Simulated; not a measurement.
# Rh2O4, PBE +U with spin-orbit coupling: a self-consistent calculation at fixed positions

Program: an electronic-structure code (development build), plane waves with its own PAW datasets. The cell is a known structure type with other elements put in, at an estimated volume. It was generated, and needn't be a real material.

## Input

Lengths are in Å, energies in eV and positions fractional. Keys for the starting density, mixing and convergence are left out.

```yaml
crystal:
  lattice:
    - [4.65952068, 0.0, 0.0]
    - [0.0, 4.65952068, 0.0]
    - [0.0, 0.0, 3.06294373]
  atoms:
    - { symbol: Rh, position: [0.0, 0.0, 0.0] }
    - { symbol: Rh, position: [0.5, 0.5, 0.5] }
    - { symbol: O, position: [0.304, 0.304, 0.0] }
    - { symbol: O, position: [0.696, 0.696, 0.0] }
    - { symbol: O, position: [0.804, 0.196, 0.5] }
    - { symbol: O, position: [0.196, 0.804, 0.5] }
kpoints:
  mp_grid: { grid: [4, 4, 6], shift: [0.0, 0.0, 0.0] }
magnetization:
  noncollinear: true
  spin_orbit: true
scf:
  occupations: { method: fermi_dirac, width: 0.0113 }
hamiltonian:
  pseudopotentials: { kind: paw_fr }
  xc: pbe
  hubbard:
    projectors: all-electron-ortho-atomic
    sites: [{ species: Rh, l: d, u_eff: 2.64 }]
basis:
  ecutwfc: 420
```

## Result

- Free energy: -15070.0622 eV per cell, -2511.6770 eV per atom (its zero depends on the PAW datasets)
- Energy extrapolated to zero smearing: -15070.0613 eV per cell
- Valence electrons: 58
- k-points at the start of the run: 24
- Spin: spinor wavefunctions, with every site's spin moment under 0.01 μB

Electrons near each atom are the smooth valence density's integral over a sphere (radii in Å: Rh 1.40, O 0.95). The spheres may overlap, only waves up to 11 Å⁻¹ are summed, and the values aren't ionic charges.

| Atom | Electrons |
|---|---|
| Rh 1 | 16.71 |
| Rh 2 | 16.71 |
| O 3 | 5.64 |
| O 4 | 5.64 |
| O 5 | 5.64 |
| O 6 | 5.64 |

Eigenvalues of the Hubbard occupation matrices (spin and orbital together):

- Rh 1 4d: 0.45 0.45 0.47 0.47 0.85 0.85 0.92 0.92 0.98 0.98
- Rh 2 4d: 0.45 0.45 0.47 0.47 0.85 0.85 0.92 0.92 0.98 0.98

Long-wave Fourier components of the smooth valence density, as its integral over the cell times exp(-iG·r), in electrons:

| h k l | d, Å | Re | Im |
|---|---|---|---|
| 1 1 0 | 3.295 | 24.5 | 0.00 |
| 1 -1 0 | 3.295 | 24.5 | 0.00 |
| 0 1 1 | 2.559 | 13.0 | 0.00 |
| 0 1 -1 | 2.559 | 13.0 | 0.00 |
| 1 0 1 | 2.559 | 13.0 | 0.00 |
| 1 0 -1 | 2.559 | 13.0 | 0.00 |
| 0 2 0 | 2.330 | 5.37 | 0.00 |
| 2 0 0 | 2.330 | 5.37 | 0.00 |
| 1 1 1 | 2.243 | -12.1 | 0.00 |
| 1 1 -1 | 2.243 | -12.1 | 0.00 |
| 1 -1 1 | 2.243 | 12.1 | 0.00 |
| 1 -1 -1 | 2.243 | 12.1 | 0.00 |
| 1 2 0 | 2.084 | 7.47 | 0.00 |
| 1 -2 0 | 2.084 | -7.47 | 0.00 |

A later search on this cell and these settings reached a state 5.2 meV per atom lower, so the state above isn't the ground state.
